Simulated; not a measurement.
# V2O2Cl2, r2SCAN with spin-orbit coupling: a self-consistent calculation at fixed positions

Program: an electronic-structure code (development build), plane waves with its own PAW datasets. The cell is a known structure type with other elements put in, at an estimated volume. It was generated, and needn't be a real material.

## Input

Lengths are in Å, energies in eV and positions fractional. Keys for the starting density, mixing and convergence are left out.

```yaml
crystal:
  lattice:
    - [3.525635, 0.0, 0.0]
    - [0.0, 3.515895, 0.0]
    - [0.0, 0.0, 7.47006]
  atoms:
    - { symbol: V, position: [0.0, 0.5, 0.07], spin: 2, spin_axis: [0.0, 0.0, 1.0] }
    - { symbol: V, position: [0.5, 0.0, 0.93], spin: -2, spin_axis: [0.0, 0.0, 1.0] }
    - { symbol: O, position: [0.0, 0.0, 0.94] }
    - { symbol: O, position: [0.5, 0.5, 0.06] }
    - { symbol: Cl, position: [0.0, 0.0, 0.3] }
    - { symbol: Cl, position: [0.5, 0.5, 0.7] }
kpoints:
  mp_grid: { grid: [5, 5, 3], shift: [0.0, 0.0, 0.5] }
magnetization:
  noncollinear: true
  spin_orbit: true
scf:
  occupations: { method: fermi_dirac, width: 0.1002 }
hamiltonian:
  pseudopotentials: { kind: paw_fr }
  xc: r2scan
basis:
  ecutwfc: 500
```

## Result

- Free energy: -9141.6346 eV per cell, -1523.6058 eV per atom (its zero depends on the PAW datasets)
- Energy extrapolated to zero smearing: -9141.6095 eV per cell
- Valence electrons: 52
- k-points at the start of the run: 22
- Spin: spinor wavefunctions
- Total spin moment of the cell: about (0.0, 0.0, 0.0) μB

Electrons near each atom are the smooth valence density's integral over a sphere (radii in Å: V 1.40, O 0.95, Cl 1.28). The spheres may overlap, only waves up to 11 Å⁻¹ are summed, and the values aren't ionic charges. The spin moments are the program's own, under a smooth weight round each atom that overlaps its neighbours', so an atom can show some of a neighbour's spin and they needn't add up to the total.

| Atom | Electrons | Spin moment (x, y, z), μB |
|---|---|---|
| V 1 | 13.65 | 0.00, 0.00, 1.40 |
| V 2 | 13.65 | 0.00, 0.00, -1.40 |
| O 3 | 6.00 | 0.00, 0.00, -0.07 |
| O 4 | 6.00 | 0.00, 0.00, 0.07 |
| Cl 5 | 6.26 | 0.00, 0.00, 0.01 |
| Cl 6 | 6.26 | 0.00, 0.00, -0.01 |

Long-wave Fourier components of the smooth valence density, as its integral over the cell times exp(-iG·r), in electrons:

| h k l | d, Å | Re | Im |
|---|---|---|---|
| 0 0 1 | 7.470 | 28.1 | 0.00 |
| 0 0 2 | 3.735 | 11.9 | 0.00 |
| 1 0 1 | 3.188 | 0.00 | -11.1 |
| 1 0 -1 | 3.188 | 0.00 | 11.1 |
| 0 1 1 | 3.181 | 0.00 | 3.46 |
| 0 1 -1 | 3.181 | 0.00 | -3.46 |
| 1 0 2 | 2.564 | 0.00 | -2.86 |
| 1 0 -2 | 2.564 | 0.00 | 2.86 |
| 0 1 2 | 2.560 | 0.00 | 19.9 |
| 0 1 -2 | 2.560 | 0.00 | -19.9 |
| 0 0 3 | 2.490 | 11.0 | 0.00 |
| 1 1 0 | 2.490 | -1.43 | 0.00 |
| 1 -1 0 | 2.490 | -1.43 | 0.00 |
| 1 1 1 | 2.362 | -6.77 | 0.00 |

This state isn't known to be the ground state.
